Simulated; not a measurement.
# LiAgSn2Sb2, a composed functional: a self-consistent calculation at fixed positions

Program: an electronic-structure code (development build), plane waves with its own PAW datasets. The cell is a stack of two films. It was generated, and needn't be a real material.

## Input

Lengths are in Å, energies in eV and positions fractional. Keys for the starting density, mixing and convergence are left out.

```yaml
crystal:
  lattice:
    - [3.298953, 0.001354, -0.009967]
    - [0.001354, 3.318467, 0.00114]
    - [-0.034417, 0.003937, 11.411814]
  atoms:
    - { symbol: Li, position: [0.972862, 0.061528, 0.069539] }
    - { symbol: Ag, position: [0.573964, 0.495183, 0.182272] }
    - { symbol: Sn, position: [0.095372, 0.814485, 0.351254] }
    - { symbol: Sn, position: [0.126383, 0.82871, 0.725854] }
    - { symbol: Sb, position: [0.638326, 0.380976, 0.540696] }
    - { symbol: Sb, position: [0.611079, 0.325487, 0.878064] }
kpoints:
  mp_grid: { grid: [6, 5, 2], shift: [0.5, 0.0, 0.0] }
magnetization:
  spin_polarized: false
scf:
  occupations: { method: fermi_dirac, width: 0.0766 }
  lower_state_search: "off"
hamiltonian:
  pseudopotentials: { kind: paw }
  xc: { exchange: { rpbe: 0.79, slater: 0.21 }, correlation: pbe }
basis:
  ecutwfc: 420
```

## Result

- Free energy: -32633.7795 eV per cell, -5438.9633 eV per atom (its zero depends on the PAW datasets)
- Energy extrapolated to zero smearing: -32633.7593 eV per cell
- Valence electrons: 80
- k-points at the start of the run: 30
- Spin: not polarised

Electrons near each atom are the smooth valence density's integral over a sphere (radii in Å: Li 1.40, Ag 1.40, Sn 1.40, Sb 1.40). The spheres may overlap, only waves up to 11 Å⁻¹ are summed, and the values aren't ionic charges.

| Atom | Electrons |
|---|---|
| Li 1 | 2.93 |
| Ag 2 | 18.12 |
| Sn 3 | 12.25 |
| Sn 4 | 12.37 |
| Sb 5 | 13.10 |
| Sb 6 | 13.21 |

Long-wave Fourier components of the smooth valence density, as its integral over the cell times exp(-iG·r), in electrons:

| h k l | d, Å | Re | Im |
|---|---|---|---|
| 0 0 1 | 11.412 | -3.30 | -1.95 |
| 0 0 2 | 5.706 | -12.6 | -0.41 |
| 0 0 3 | 3.804 | -14.5 | 5.38 |
| 0 1 0 | 3.318 | -15.4 | -0.35 |
| 1 0 0 | 3.299 | -10.2 | 8.62 |
| 0 1 1 | 3.187 | 2.63 | 1.36 |
| 0 1 -1 | 3.186 | -8.48 | -14.4 |
| 1 0 -1 | 3.174 | -9.28 | 0.28 |
| 1 0 1 | 3.164 | -5.82 | 7.62 |
| 0 1 2 | 2.869 | -1.76 | -5.30 |
| 0 1 -2 | 2.868 | -0.08 | -23.1 |
| 1 0 -2 | 2.863 | -8.44 | 1.59 |
| 0 0 4 | 2.853 | -5.97 | 3.76 |
| 1 0 2 | 2.849 | 0.76 | 16.5 |

This state isn't known to be the ground state.
